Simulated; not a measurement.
# Pt4S2Sr4, a composed functional: a self-consistent calculation at fixed positions

Program: an electronic-structure code (development build), plane waves with its own PAW datasets. The cell is a known structure type with other elements put in, then strained and with its atoms displaced. It was generated, and needn't be a real material.

## Input

Lengths are in Å, energies in eV and positions fractional. Keys for the starting density, mixing and convergence are left out.

```yaml
crystal:
  lattice:
    - [5.203385, 3.165443, -0.049178]
    - [5.153781, -3.080413, -0.047389]
    - [1.984221, 0.01808, -7.698599]
  atoms:
    - { symbol: Pt, position: [0.279554, 0.999276, 0.997395] }
    - { symbol: Pt, position: [0.016274, 0.71417, 0.506759] }
    - { symbol: Pt, position: [0.728167, 0.010795, 0.001909] }
    - { symbol: Pt, position: [0.99661, 0.271029, 0.49183] }
    - { symbol: S, position: [0.135914, 0.870709, 0.748645] }
    - { symbol: S, position: [0.868942, 0.129431, 0.255374] }
    - { symbol: Sr, position: [0.488602, 0.229063, 0.649019] }
    - { symbol: Sr, position: [0.786305, 0.503296, 0.850596] }
    - { symbol: Sr, position: [0.504001, 0.787506, 0.352302] }
    - { symbol: Sr, position: [0.215853, 0.488522, 0.148939] }
kpoints:
  mp_grid: { grid: [2, 2, 2], shift: [0, 0, 0] }
magnetization:
  spin_polarized: false
scf:
  occupations: { method: fermi_dirac }
hamiltonian:
  pseudopotentials: { kind: paw }
  xc: { preset: r2scan0, exx: 0.279 }
total_charge: -1
basis:
  ecutwfc: 500
```

## Result

The hybrid ran on the mesh above. Its free energy and density were then corrected to a 4×4×3 mesh, by adding the change that an r2SCAN run showed between the two meshes.

- Free energy: -66158.9617 eV per cell, -6615.8962 eV per atom (its zero depends on the PAW datasets)
- Valence electrons: 125
- k-points at the start of the run: 8
- Spin: not polarised

Electrons near each atom are the smooth valence density's integral over a sphere (radii in Å: Pt 1.40, S 1.32, Sr 1.40). The spheres may overlap, only waves up to 11 Å⁻¹ are summed, and the values aren't ionic charges.

| Atom | Electrons |
|---|---|
| Pt 1 | 17.03 |
| Pt 2 | 17.05 |
| Pt 3 | 17.04 |
| Pt 4 | 17.06 |
| S 5 | 5.26 |
| S 6 | 5.26 |
| Sr 7 | 8.05 |
| Sr 8 | 8.05 |
| Sr 9 | 8.04 |
| Sr 10 | 8.05 |

Long-wave Fourier components of the smooth valence density, as its integral over the cell times exp(-iG·r), in electrons:

| h k l | d, Å | Re | Im |
|---|---|---|---|
| 0 0 1 | 7.680 | -0.26 | -0.02 |
| 1 0 0 | 5.335 | 20.4 | -1.60 |
| 0 1 0 | 5.261 | 19.5 | -1.76 |
| 1 1 0 | 5.002 | -5.55 | 0.09 |
| 1 1 1 | 4.797 | -1.49 | 0.67 |
| 1 0 1 | 4.696 | -27.6 | 1.19 |
| 0 1 1 | 4.644 | 27.5 | -1.34 |
| 1 0 -1 | 4.123 | -20.3 | 1.50 |
| 0 1 -1 | 4.089 | 21.5 | -0.25 |
| 0 0 2 | 3.840 | 38.4 | 0.57 |
| 1 1 -1 | 3.769 | 0.12 | -0.23 |
| 1 1 2 | 3.517 | 12.0 | 0.23 |
| 1 0 2 | 3.343 | 8.10 | -0.44 |
| 0 1 2 | 3.324 | 9.91 | 0.01 |

This state isn't known to be the ground state.
